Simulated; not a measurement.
# O8Na4Mn4, a composed functional: a self-consistent calculation at fixed positions

Program: an electronic-structure code (development build), plane waves with its own PAW datasets. The cell is a slab in vacuum. It was generated, and needn't be a real material.

## Input

Lengths are in Å, energies in eV and positions fractional. Keys for the starting density, mixing and convergence are left out.

```yaml
crystal:
  lattice:
    - [5.605875, 0.0, 0.0]
    - [0.732655, 2.835236, 0.0]
    - [0.0, 0.0, 27.94975851]
  atoms:
    - { symbol: O, position: [0.192727, 0.935631, 0.38684678] }
    - { symbol: O, position: [0.122181, 0.436394, 0.4896589] }
    - { symbol: O, position: [0.104187, 0.937491, 0.59087579] }
    - { symbol: O, position: [0.996823, 0.518161, 0.69588288] }
    - { symbol: O, position: [0.794104, 0.592701, 0.32204733] }
    - { symbol: O, position: [0.703527, 0.130245, 0.43385811] }
    - { symbol: O, position: [0.702205, 0.607216, 0.53426606] }
    - { symbol: O, position: [0.633335, 0.189812, 0.64074285] }
    - { symbol: Na, position: [0.428866, 0.245848, 0.35671699] }
    - { symbol: Na, position: [0.372771, 0.748096, 0.46221136] }
    - { symbol: Na, position: [0.394982, 0.314003, 0.56755057] }
    - { symbol: Na, position: [0.36262, 0.778838, 0.6675863] }
    - { symbol: Mn, position: [0.995353, 0.965354, 0.30411712] }
    - { symbol: Mn, position: [0.929263, 0.540625, 0.40370391] }
    - { symbol: Mn, position: [0.879184, 0.032177, 0.51452182] }
    - { symbol: Mn, position: [0.838416, 0.603629, 0.61638204] }
kpoints:
  mp_grid: { grid: [4, 6, 1], shift: [0.5, 0.5, 0.0] }
magnetization:
  spin_polarized: false
scf:
  occupations: { method: methfessel_paxton, width: 0.0537 }
  lower_state_search: "off"
hamiltonian:
  pseudopotentials: { kind: paw }
  xc: { exchange: { rpw86: 0.48, rpbe: 0.52 }, correlation: pbe }
efield:
  axis: 3
  dipole_correction: true
basis:
  ecutwfc: 420
```

## Result

- Free energy: -26181.6065 eV per cell, -1636.3504 eV per atom (its zero depends on the PAW datasets)
- Energy extrapolated to zero smearing: -26181.6041 eV per cell
- Valence electrons: 144
- k-points at the start of the run: 12
- Spin: not polarised

Electrons near each atom are the smooth valence density's integral over a sphere (radii in Å: O 0.95, Na 1.40, Mn 1.40). The spheres may overlap, only waves up to 11 Å⁻¹ are summed, and the values aren't ionic charges.

| Atom | Electrons |
|---|---|
| O 1 | 5.60 |
| O 2 | 5.60 |
| O 3 | 5.55 |
| O 4 | 5.25 |
| O 5 | 5.60 |
| O 6 | 5.55 |
| O 7 | 5.71 |
| O 8 | 5.61 |
| Na 9 | 8.62 |
| Na 10 | 8.66 |
| Na 11 | 8.53 |
| Na 12 | 8.43 |
| Mn 13 | 14.59 |
| Mn 14 | 14.36 |
| Mn 15 | 15.06 |
| Mn 16 | 14.51 |

Long-wave Fourier components of the smooth valence density, as the integral over the cell of the density times exp(-iG·r), in electrons:

| h k l | d, Å | Re | Im |
|---|---|---|---|
| 0 0 1 | 27.950 | -105 | -6.16 |
| 0 0 2 | 13.975 | 26.1 | 2.43 |
| 0 0 3 | 9.317 | 25.0 | 6.33 |
| 0 0 4 | 6.987 | -21.6 | -7.58 |
| 0 0 5 | 5.590 | -4.58 | -0.57 |
| 1 0 0 | 5.428 | 27.7 | 13.7 |
| 1 0 1 | 5.328 | -17.5 | -22.5 |
| 1 0 -1 | 5.328 | -15.9 | 0.40 |
| 1 0 2 | 5.059 | 3.09 | 14.6 |
| 1 0 -2 | 5.059 | -6.77 | -4.22 |
| 1 0 3 | 4.690 | -3.77 | 2.03 |
| 1 0 -3 | 4.690 | 14.9 | -2.55 |
| 0 0 6 | 4.658 | 13.6 | 6.44 |
| 1 0 4 | 4.286 | 12.2 | -10.1 |

This state isn't known to be the ground state. Spin polarisation was switched off, and a magnetic state may lie much lower.
